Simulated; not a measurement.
# H2Se4, PBE: a self-consistent calculation at fixed positions

Program: an electronic-structure code (development build), plane waves with its own PAW datasets. The cell is a known structure type with other elements put in, at an estimated volume. It was generated, and needn't be a real material.

## Input

Lengths are in Å, energies in eV and positions fractional. Keys for the starting density, mixing and convergence are left out.

```yaml
crystal:
  lattice:
    - [3.183179, 2.820952, 0.0]
    - [3.183179, -2.820952, 0.0]
    - [0.0, 0.0, -8.813431]
  atoms:
    - { symbol: H, position: [0.0, 0.0, 0.0] }
    - { symbol: H, position: [0.5, 0.5, 0.5] }
    - { symbol: Se, position: [0.21394, 0.78606, 0.87669] }
    - { symbol: Se, position: [0.28606, 0.71394, 0.37669] }
    - { symbol: Se, position: [0.78606, 0.21394, 0.12331] }
    - { symbol: Se, position: [0.71394, 0.28606, 0.62331] }
kpoints:
  mp_grid: { grid: [4, 4, 2], shift: [0.0, 0.0, 0.5] }
magnetization:
  spin_polarized: false
scf:
  occupations: { method: fermi_dirac, width: 0.0708 }
  lower_state_search: "off"
hamiltonian:
  pseudopotentials: { kind: paw }
  xc: pbe
basis:
  ecutwfc: 420
```

## Result

- Free energy: -21902.4984 eV per cell, -3650.4164 eV per atom (its zero depends on the PAW datasets)
- Energy extrapolated to zero smearing: -21902.4291 eV per cell
- Valence electrons: 66
- k-points at the start of the run: 7
- Spin: not polarised

Electrons near each atom are the smooth valence density's integral over a sphere (radii in Å: H 0.66, Se 1.40). The spheres may overlap, only waves up to 11 Å⁻¹ are summed, and the values aren't ionic charges.

| Atom | Electrons |
|---|---|
| H 1 | 0.71 |
| H 2 | 0.71 |
| Se 3 | 14.65 |
| Se 4 | 14.65 |
| Se 5 | 14.65 |
| Se 6 | 14.65 |

Long-wave Fourier components of the smooth valence density, as its integral over the cell times exp(-iG·r), in electrons:

| h k l | d, Å | Re | Im |
|---|---|---|---|
| 0 0 2 | 4.407 | 2.65 | 0.00 |
| 0 1 1 | 3.808 | 9.24 | 0.00 |
| 0 1 -1 | 3.808 | 9.24 | 0.00 |
| 1 0 1 | 3.808 | 9.24 | 0.00 |
| 1 0 -1 | 3.808 | 9.24 | 0.00 |
| 1 1 0 | 3.183 | 45.7 | 0.00 |
| 0 1 2 | 3.049 | -42.4 | 0.00 |
| 0 1 -2 | 3.049 | 42.4 | 0.00 |
| 1 0 2 | 3.049 | 42.4 | 0.00 |
| 1 0 -2 | 3.049 | -42.4 | 0.00 |
| 1 -1 0 | 2.821 | -36.1 | 0.00 |
| 1 -1 1 | 2.687 | 12.5 | 0.00 |
| 1 -1 -1 | 2.687 | -12.5 | 0.00 |
| 1 1 2 | 2.580 | 1.97 | 0.00 |

This state isn't known to be the ground state.
